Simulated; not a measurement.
# Ce2Ni4, r2SCAN: a self-consistent calculation at fixed positions

Program: an electronic-structure code (development build), plane waves with its own PAW datasets. The cell matches entry 1540987 of the Crystallography Open Database, at 1.009 times its volume per atom.

## Input

Lengths are in Å, energies in eV and positions fractional. Keys for the starting density, mixing and convergence are left out.

```yaml
crystal:
  lattice:
    - [0.0, 3.6350764, 3.6350764]
    - [3.6350764, 0.0, 3.6350764]
    - [3.6350764, 3.6350764, 0.0]
  atoms:
    - { symbol: Ce, position: [0.0, 0.0, 0.0], spin: 1.0 }
    - { symbol: Ce, position: [0.25, 0.25, 0.25], spin: 1.0 }
    - { symbol: Ni, position: [0.625, 0.625, 0.625], spin: 2.0 }
    - { symbol: Ni, position: [0.125, 0.625, 0.625], spin: 2.0 }
    - { symbol: Ni, position: [0.625, 0.625, 0.125], spin: 2.0 }
    - { symbol: Ni, position: [0.625, 0.125, 0.625], spin: 2.0 }
kpoints:
  mp_grid: { grid: [4, 4, 4], shift: [0.0, 0.0, 0.0] }
magnetization:
  spin_polarized: true
scf:
  occupations: { method: fermi_dirac }
hamiltonian:
  pseudopotentials: { kind: paw }
  xc: r2scan
basis:
  ecutwfc: 500
```

## Result

- Free energy: -36562.4905 eV per cell, -6093.7484 eV per atom (its zero depends on the PAW datasets)
- Energy extrapolated to zero smearing: -36562.3583 eV per cell
- Valence electrons: 96
- k-points at the start of the run: 8
- Spin: collinear
- Total spin moment of the cell: about 1.6 μB

Electrons near each atom are the smooth valence density's integral over a sphere (radii in Å: Ce 1.40, Ni 1.38). The spheres may overlap, only waves up to 11 Å⁻¹ are summed, and the values aren't ionic charges. The spin moments are the program's own, from other spheres that don't overlap.

| Atom | Electrons | Spin moment, μB |
|---|---|---|
| Ce 1 | 9.58 | 0.79 |
| Ce 2 | 9.58 | 0.79 |
| Ni 3 | 17.76 | -0.08 |
| Ni 4 | 17.76 | -0.08 |
| Ni 5 | 17.76 | -0.08 |
| Ni 6 | 17.76 | -0.08 |

Long-wave Fourier components of the smooth valence density, as its integral over the cell times exp(-iG·r), in electrons:

| h k l | d, Å | Re | Im |
|---|---|---|---|
| 0 1 0 | 4.197 | -14.8 | 14.8 |
| 1 0 0 | 4.197 | -14.8 | 14.8 |
| 0 0 1 | 4.197 | -14.8 | 14.8 |
| 1 1 1 | 4.197 | -14.8 | -14.8 |
| 1 -1 0 | 2.570 | 6.62 | 0.00 |
| 0 1 -1 | 2.570 | 6.62 | 0.00 |
| 1 0 -1 | 2.570 | 6.62 | 0.00 |
| 1 2 1 | 2.570 | 6.62 | 0.00 |
| 2 1 1 | 2.570 | 6.62 | 0.00 |
| 1 1 2 | 2.570 | 6.62 | 0.00 |
| 0 2 1 | 2.192 | 18.0 | 18.0 |
| 2 0 1 | 2.192 | 18.0 | 18.0 |
| 0 1 2 | 2.192 | 18.0 | 18.0 |
| 1 0 2 | 2.192 | 18.0 | 18.0 |

This state isn't known to be the ground state. An open f shell has many self-consistent states, and a run often ends in a higher one.
